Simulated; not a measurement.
# Sn2Yb2, r2SCAN +U: a self-consistent calculation at fixed positions

Program: an electronic-structure code (development build), plane waves with its own PAW datasets. The cell is a known structure type with other elements put in, at an estimated volume. It was generated, and needn't be a real material.

## Input

Lengths are in Å, energies in eV and positions fractional. Keys for the starting density, mixing and convergence are left out.

```yaml
crystal:
  lattice:
    - [3.8615725, 0.0, 0.0]
    - [0.0, 3.8615725, 0.0]
    - [0.0, 0.0, 7.72314499]
  atoms:
    - { symbol: Sn, position: [0.0, 0.0, 0.0] }
    - { symbol: Sn, position: [0.0, 0.0, 0.5] }
    - { symbol: Yb, position: [0.5, 0.5, 0.25] }
    - { symbol: Yb, position: [0.5, 0.5, 0.75] }
kpoints:
  mp_grid: { grid: [5, 5, 3], shift: [0.0, 0.0, 0.0] }
magnetization:
  spin_polarized: true
scf:
  occupations: { method: fermi_dirac, width: 0.0495 }
hamiltonian:
  pseudopotentials: { kind: paw }
  xc: r2scan
  hubbard: { projectors: atomic, sites: [{ species: Yb, l: f, u_eff: 6.52 }] }
basis:
  ecutwfc: 500
```

## Result

- Free energy: -39690.9143 eV per cell, -9922.7286 eV per atom (its zero depends on the PAW datasets)
- Energy extrapolated to zero smearing: -39690.9085 eV per cell
- Valence electrons: 76
- k-points at the start of the run: 12
- Spin: collinear, with every site's spin moment under 0.01 μB

Electrons near each atom are the smooth valence density's integral over a sphere (radii in Å: Sn 1.40, Yb 1.40). The spheres may overlap, only waves up to 11 Å⁻¹ are summed, and the values aren't ionic charges.

| Atom | Electrons |
|---|---|
| Sn 1 | 12.23 |
| Sn 2 | 12.23 |
| Yb 3 | 22.08 |
| Yb 4 | 22.08 |

Long-wave Fourier components of the smooth valence density, as the integral over the cell of the density times exp(-iG·r), in electrons:

| h k l | d, Å | Re | Im |
|---|---|---|---|
| 0 1 0 | 3.862 | -17.6 | 0.00 |
| 1 0 0 | 3.862 | -17.6 | 0.00 |
| 0 0 2 | 3.862 | -17.6 | 0.00 |
| 1 1 0 | 2.731 | 46.1 | 0.00 |
| 1 -1 0 | 2.731 | 46.1 | 0.00 |
| 0 1 2 | 2.731 | 46.1 | 0.00 |
| 0 1 -2 | 2.731 | 46.1 | 0.00 |
| 1 0 2 | 2.731 | 46.1 | 0.00 |
| 1 0 -2 | 2.731 | 46.1 | 0.00 |
| 1 1 2 | 2.229 | -15.1 | 0.00 |
| 1 1 -2 | 2.229 | -15.1 | 0.00 |
| 1 -1 2 | 2.229 | -15.1 | 0.00 |
| 1 -1 -2 | 2.229 | -15.1 | 0.00 |
| 0 2 0 | 1.931 | 33.1 | 0.00 |

This state isn't known to be the ground state.
